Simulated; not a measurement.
# Ru2AlNb, PBE: a self-consistent calculation at fixed positions

Program: an electronic-structure code (development build), plane waves with its own PAW datasets. The cell is strained, with displaced atoms. It was generated, and needn't be a real material.

## Input

Lengths are in Å, energies in eV and positions fractional. Keys for the starting density, mixing and convergence are left out.

```yaml
crystal:
  lattice:
    - [-4.9e-05, 3.096938, 3.09364]
    - [3.08969, -0.012515, 3.106106]
    - [3.083002, 3.102717, -0.005827]
  atoms:
    - { symbol: Ru, position: [0.261709, 0.2435, 0.240043] }
    - { symbol: Ru, position: [0.759727, 0.743498, 0.736924] }
    - { symbol: Al, position: [0.991949, 0.999685, 0.00603] }
    - { symbol: Nb, position: [0.491714, 0.518092, 0.489295] }
kpoints:
  mp_grid: { grid: [5, 5, 5], shift: [0.0, 0.0, 0.5] }
magnetization:
  spin_polarized: false
scf:
  occupations: { method: fermi_dirac }
  lower_state_search: "off"
hamiltonian:
  pseudopotentials: { kind: paw }
  xc: pbe
basis:
  ecutwfc: 420
```

## Result

- Free energy: -16849.6898 eV per cell, -4212.4225 eV per atom (its zero depends on the PAW datasets)
- Energy extrapolated to zero smearing: -16849.6840 eV per cell
- Valence electrons: 48
- k-points at the start of the run: 63
- Spin: not polarised

Electrons near each atom are the smooth valence density's integral over a sphere (radii in Å: Ru 1.40, Al 1.40, Nb 1.40). The spheres may overlap, only waves up to 11 Å⁻¹ are summed, and the values aren't ionic charges.

| Atom | Electrons |
|---|---|
| Ru 1 | 15.35 |
| Ru 2 | 15.35 |
| Al 3 | 2.47 |
| Nb 4 | 11.53 |

Long-wave Fourier components of the smooth valence density, as the integral over the cell of the density times exp(-iG·r), in electrons:

| h k l | d, Å | Re | Im |
|---|---|---|---|
| 0 1 0 | 3.590 | -7.04 | 0.93 |
| 0 0 1 | 3.579 | -7.28 | -0.60 |
| 1 0 0 | 3.571 | -7.20 | -0.36 |
| 1 1 1 | 3.571 | -6.71 | -0.01 |
| 1 0 1 | 3.106 | -12.4 | 0.76 |
| 1 1 0 | 3.103 | -12.3 | 0.13 |
| 0 1 1 | 3.086 | -12.2 | -2.62 |
| 0 1 -1 | 2.202 | 17.6 | -1.20 |
| 1 -1 0 | 2.192 | 17.4 | -0.73 |
| 1 2 1 | 2.191 | 17.5 | 0.69 |
| 2 1 1 | 2.189 | 17.5 | -0.04 |
| 1 1 2 | 2.187 | 17.4 | 1.87 |
| 1 0 -1 | 2.186 | 17.3 | -1.91 |
| 1 -1 1 | 1.876 | -3.46 | -0.73 |

This state isn't known to be the ground state.
